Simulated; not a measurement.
# ThAs2, r2SCAN: a self-consistent calculation at fixed positions

Program: an electronic-structure code (development build), plane waves with its own PAW datasets. The cell is a crystal's, with a point defect. It was generated, and needn't be a real material.

## Input

Lengths are in Å, energies in eV and positions fractional. Keys for the starting density, mixing and convergence are left out.

```yaml
crystal:
  lattice:
    - [-2.970401, 0.003828, 2.954533]
    - [2.979912, -0.004582, 2.964044]
    - [-0.00841, 5.92903, -0.000755]
  atoms:
    - { symbol: Th, position: [0.471696, 0.520891, 0.519906] }
    - { symbol: As, position: [0.988757, 0.052705, 0.509653] }
    - { symbol: As, position: [0.488364, 0.494014, 0.999941] }
kpoints:
  mp_grid: { grid: [4, 4, 3], shift: [0.5, 0.0, 0.5] }
magnetization:
  spin_polarized: false
scf:
  occupations: { method: fermi_dirac }
  lower_state_search: "off"
hamiltonian:
  pseudopotentials: { kind: paw }
  xc: r2scan
basis:
  ecutwfc: 500
```

## Result

- Free energy: -22974.6587 eV per cell, -7658.2196 eV per atom (its zero depends on the PAW datasets)
- Energy extrapolated to zero smearing: -22974.6139 eV per cell
- Valence electrons: 42
- k-points at the start of the run: 24
- Spin: not polarised

Electrons near each atom are the smooth valence density's integral over a sphere (radii in Å: Th 1.40, As 1.40). The spheres may overlap, only waves up to 11 Å⁻¹ are summed, and the values aren't ionic charges.

| Atom | Electrons |
|---|---|
| Th 1 | 8.49 |
| As 2 | 14.20 |
| As 3 | 13.80 |

Long-wave Fourier components of the smooth valence density, as its integral over the cell times exp(-iG·r), in electrons:

| h k l | d, Å | Re | Im |
|---|---|---|---|
| 0 0 1 | 5.929 | -8.48 | 1.90 |
| 0 1 0 | 4.203 | -6.81 | -3.61 |
| 1 0 0 | 4.189 | -6.11 | -1.16 |
| 0 1 -1 | 3.432 | -16.6 | 2.57 |
| 0 1 1 | 3.425 | -16.3 | 2.59 |
| 1 0 1 | 3.425 | -17.0 | -0.66 |
| 1 0 -1 | 3.419 | -17.1 | -0.76 |
| 1 -1 0 | 2.975 | 22.9 | 5.42 |
| 0 0 2 | 2.965 | 23.4 | -2.13 |
| 1 1 0 | 2.959 | 23.3 | -1.32 |
| 1 -1 1 | 2.662 | -2.37 | -3.27 |
| 1 -1 -1 | 2.656 | -1.68 | -5.04 |
| 1 1 -1 | 2.648 | -2.70 | 2.34 |
| 1 1 1 | 2.647 | -2.43 | 4.19 |

This state isn't known to be the ground state.
